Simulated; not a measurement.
# O3AlLa, B3LYP: a self-consistent calculation at fixed positions

Program: an electronic-structure code (development build), plane waves with its own PAW datasets. The cell is strained, with displaced atoms. It was generated, and needn't be a real material.

## Input

Lengths are in Å, energies in eV and positions fractional. Keys for the starting density, mixing and convergence are left out.

```yaml
crystal:
  lattice:
    - [3.713328, 0.001084, 0.006369]
    - [0.001084, 3.746296, -0.014333]
    - [0.006369, -0.014333, 3.718411]
  atoms:
    - { symbol: O, position: [0.50737, 0.01163, 0.020631] }
    - { symbol: O, position: [0.994836, 0.519851, 0.016707] }
    - { symbol: O, position: [0.014513, 0.002882, 0.495077] }
    - { symbol: Al, position: [0.017587, 0.989514, 0.016542] }
    - { symbol: La, position: [0.502321, 0.510732, 0.494781] }
kpoints:
  mp_grid: { grid: [3, 3, 3], shift: [0, 0, 0] }
magnetization:
  spin_polarized: false
scf:
  occupations: { method: fermi_dirac, width: 0.0184 }
hamiltonian:
  pseudopotentials: { kind: paw }
  xc: b3lyp
basis:
  ecutwfc: 420
```

## Result

The hybrid ran on the mesh above. Its free energy and density were then corrected to a 5×5×5 mesh, by adding the change that a BLYP run showed between the two meshes.

- Free energy: -8524.5087 eV per cell, -1704.9017 eV per atom (its zero depends on the PAW datasets)
- Valence electrons: 32
- k-points at the start of the run: 14
- Spin: not polarised

Electrons near each atom are the smooth valence density's integral over a sphere (radii in Å: O 0.95, Al 1.40, La 1.40). The spheres may overlap, only waves up to 11 Å⁻¹ are summed, and the values aren't ionic charges.

| Atom | Electrons |
|---|---|
| O 1 | 5.91 |
| O 2 | 5.91 |
| O 3 | 5.91 |
| Al 4 | 4.62 |
| La 5 | 8.19 |

Long-wave Fourier components of the smooth valence density, as the integral over the cell of the density times exp(-iG·r), in electrons:

| h k l | d, Å | Re | Im |
|---|---|---|---|
| 0 1 0 | 3.746 | 0.62 | 0.62 |
| 0 0 1 | 3.718 | 0.52 | -1.65 |
| 1 0 0 | 3.713 | 0.57 | -0.09 |
| 0 1 -1 | 2.649 | -0.81 | 0.29 |
| 1 1 0 | 2.638 | -0.79 | 0.17 |
| 1 -1 0 | 2.636 | -0.78 | -0.99 |
| 1 0 1 | 2.632 | -0.77 | 0.67 |
| 0 1 1 | 2.629 | -0.80 | -0.05 |
| 1 0 -1 | 2.623 | -0.83 | 0.59 |
| 1 -1 1 | 2.159 | -12.2 | 0.12 |
| 1 1 -1 | 2.155 | -12.1 | 0.64 |
| 1 1 1 | 2.148 | -12.0 | 1.88 |
| 1 -1 -1 | 2.143 | -11.9 | -1.12 |
| 0 2 0 | 1.873 | 9.25 | -1.36 |

This state isn't known to be the ground state.
